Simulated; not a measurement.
# N5Nb4, PBEsol: a self-consistent calculation at fixed positions

Program: an electronic-structure code (development build), plane waves with its own PAW datasets. The cell matches entry 1539323 of the Crystallography Open Database, at 0.987 times its volume per atom.

## Input

Lengths are in Å, energies in eV and positions fractional. Keys for the starting density, mixing and convergence are left out.

```yaml
crystal:
  lattice:
    - [0.0, 0.0, 4.279761]
    - [3.421917, -3.421917, 2.139881]
    - [3.421917, 3.421917, -2.139881]
  atoms:
    - { symbol: "N", position: [0.5, 0.0, 0.0] }
    - { symbol: "N", position: [0.3, 0.8, 0.4] }
    - { symbol: "N", position: [0.1, 0.6, 0.8] }
    - { symbol: "N", position: [0.7, 0.2, 0.6] }
    - { symbol: "N", position: [0.9, 0.4, 0.2] }
    - { symbol: Nb, position: [0.2, 0.2, 0.6] }
    - { symbol: Nb, position: [0.4, 0.4, 0.2] }
    - { symbol: Nb, position: [0.8, 0.8, 0.4] }
    - { symbol: Nb, position: [0.6, 0.6, 0.8] }
kpoints:
  mp_grid: { grid: [5, 4, 4], shift: [0.5, 0.5, 0.5] }
magnetization:
  spin_polarized: false
scf:
  occupations: { method: fermi_dirac, width: 0.01 }
  lower_state_search: "off"
hamiltonian:
  pseudopotentials: { kind: paw }
  xc: pbesol
basis:
  ecutwfc: 420
```

## Result

- Free energy: -19884.6426 eV per cell, -2209.4047 eV per atom (its zero depends on the PAW datasets)
- Energy extrapolated to zero smearing: -19884.6414 eV per cell
- Valence electrons: 77
- k-points at the start of the run: 40
- Spin: not polarised

Electrons near each atom are the smooth valence density's integral over a sphere (radii in Å: N 1.02, Nb 1.40). The spheres may overlap, only waves up to 11 Å⁻¹ are summed, and the values aren't ionic charges.

| Atom | Electrons |
|---|---|
| N 1 | 4.88 |
| N 2 | 5.04 |
| N 3 | 5.04 |
| N 4 | 5.04 |
| N 5 | 5.04 |
| Nb 6 | 11.82 |
| Nb 7 | 11.82 |
| Nb 8 | 11.82 |
| Nb 9 | 11.82 |

Long-wave Fourier components of the smooth valence density, as its integral over the cell times exp(-iG·r), in electrons:

| h k l | d, Å | Re | Im |
|---|---|---|---|
| 0 0 1 | 4.839 | -9.66 | 0.00 |
| 0 1 0 | 4.839 | -9.66 | 0.00 |
| 1 0 0 | 3.629 | -8.01 | 0.00 |
| 1 0 -1 | 3.629 | -8.01 | 0.00 |
| 1 1 0 | 3.629 | -8.01 | 0.00 |
| 1 1 -1 | 3.629 | -8.01 | 0.00 |
| 0 1 -1 | 3.422 | -7.59 | 0.00 |
| 0 1 1 | 3.422 | -7.59 | 0.00 |
| 1 0 1 | 2.490 | -5.27 | 0.00 |
| 1 0 -2 | 2.490 | 7.17 | 0.00 |
| 1 1 1 | 2.490 | 7.17 | 0.00 |
| 1 1 -2 | 2.490 | -5.26 | 0.00 |
| 1 2 0 | 2.490 | -5.27 | 0.00 |
| 1 2 -1 | 2.490 | 7.17 | 0.00 |

This state isn't known to be the ground state.
